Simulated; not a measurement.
# F3MoMn2Sb4Br2, PBE: a self-consistent calculation at fixed positions

Program: an electronic-structure code (development build), plane waves with its own PAW datasets. The cell is a stack of two films. It was generated, and needn't be a real material.

## Input

Lengths are in Å, energies in eV and positions fractional. Keys for the starting density, mixing and convergence are left out.

```yaml
crystal:
  lattice:
    - [4.268953, 0.000108, -0.006902]
    - [0.000108, 4.27703, 0.005389]
    - [-0.028343, 0.022132, 17.520363]
  atoms:
    - { symbol: F, position: [0.164318, 0.335617, 0.154893] }
    - { symbol: F, position: [0.657449, 0.85304, 0.149338] }
    - { symbol: F, position: [0.742563, 0.397565, 0.048683] }
    - { symbol: Mo, position: [0.666201, 0.356621, 0.149268] }
    - { symbol: Mn, position: [0.299692, 0.070466, 0.503511] }
    - { symbol: Mn, position: [0.751716, 0.550442, 0.508623] }
    - { symbol: Sb, position: [0.27552, 0.041502, 0.913841] }
    - { symbol: Sb, position: [0.757453, 0.617432, 0.910971] }
    - { symbol: Sb, position: [0.773874, 0.056915, 0.414776] }
    - { symbol: Sb, position: [0.287764, 0.599837, 0.614526] }
    - { symbol: Br, position: [0.811852, 0.113144, 0.727501] }
    - { symbol: Br, position: [0.258946, 0.657086, 0.300975] }
kpoints:
  mp_grid: { grid: [4, 4, 1], shift: [0.5, 0.0, 0.0] }
magnetization:
  spin_polarized: false
scf:
  occupations: { method: fermi_dirac }
  lower_state_search: "off"
hamiltonian:
  pseudopotentials: { kind: paw }
  xc: pbe
basis:
  ecutwfc: 420
```

## Result

- Free energy: -46677.0280 eV per cell, -3889.7523 eV per atom (its zero depends on the PAW datasets)
- Energy extrapolated to zero smearing: -46676.6945 eV per cell
- Valence electrons: 139
- k-points at the start of the run: 8
- Spin: not polarised

Electrons near each atom are the smooth valence density's integral over a sphere (radii in Å: F 0.96, Mo 1.40, Mn 1.40, Sb 1.40, Br 1.40). The spheres may overlap, only waves up to 11 Å⁻¹ are summed, and the values aren't ionic charges.

| Atom | Electrons |
|---|---|
| F 1 | 6.67 |
| F 2 | 6.67 |
| F 3 | 6.76 |
| Mo 4 | 12.64 |
| Mn 5 | 14.20 |
| Mn 6 | 14.18 |
| Sb 7 | 13.01 |
| Sb 8 | 12.97 |
| Sb 9 | 13.07 |
| Sb 10 | 12.89 |
| Br 11 | 5.93 |
| Br 12 | 5.96 |

Long-wave Fourier components of the smooth valence density, as its integral over the cell times exp(-iG·r), in electrons:

| h k l | d, Å | Re | Im |
|---|---|---|---|
| 0 0 1 | 17.520 | -8.64 | -5.49 |
| 0 0 2 | 8.760 | 35.3 | -5.89 |
| 0 0 3 | 5.840 | -33.7 | 11.7 |
| 0 0 4 | 4.380 | -16.2 | 26.7 |
| 0 1 0 | 4.277 | -6.10 | -5.12 |
| 1 0 0 | 4.269 | -9.86 | 15.0 |
| 0 1 1 | 4.157 | -16.8 | -3.75 |
| 0 1 -1 | 4.153 | 3.01 | -6.47 |
| 1 0 -1 | 4.151 | -12.3 | 6.98 |
| 1 0 1 | 4.144 | 11.5 | 12.5 |
| 0 1 2 | 3.847 | -5.26 | 24.1 |
| 1 0 -2 | 3.842 | 0.07 | -0.72 |
| 0 1 -2 | 3.840 | 7.58 | -26.2 |
| 1 0 2 | 3.833 | -8.12 | 13.6 |

This state isn't known to be the ground state.
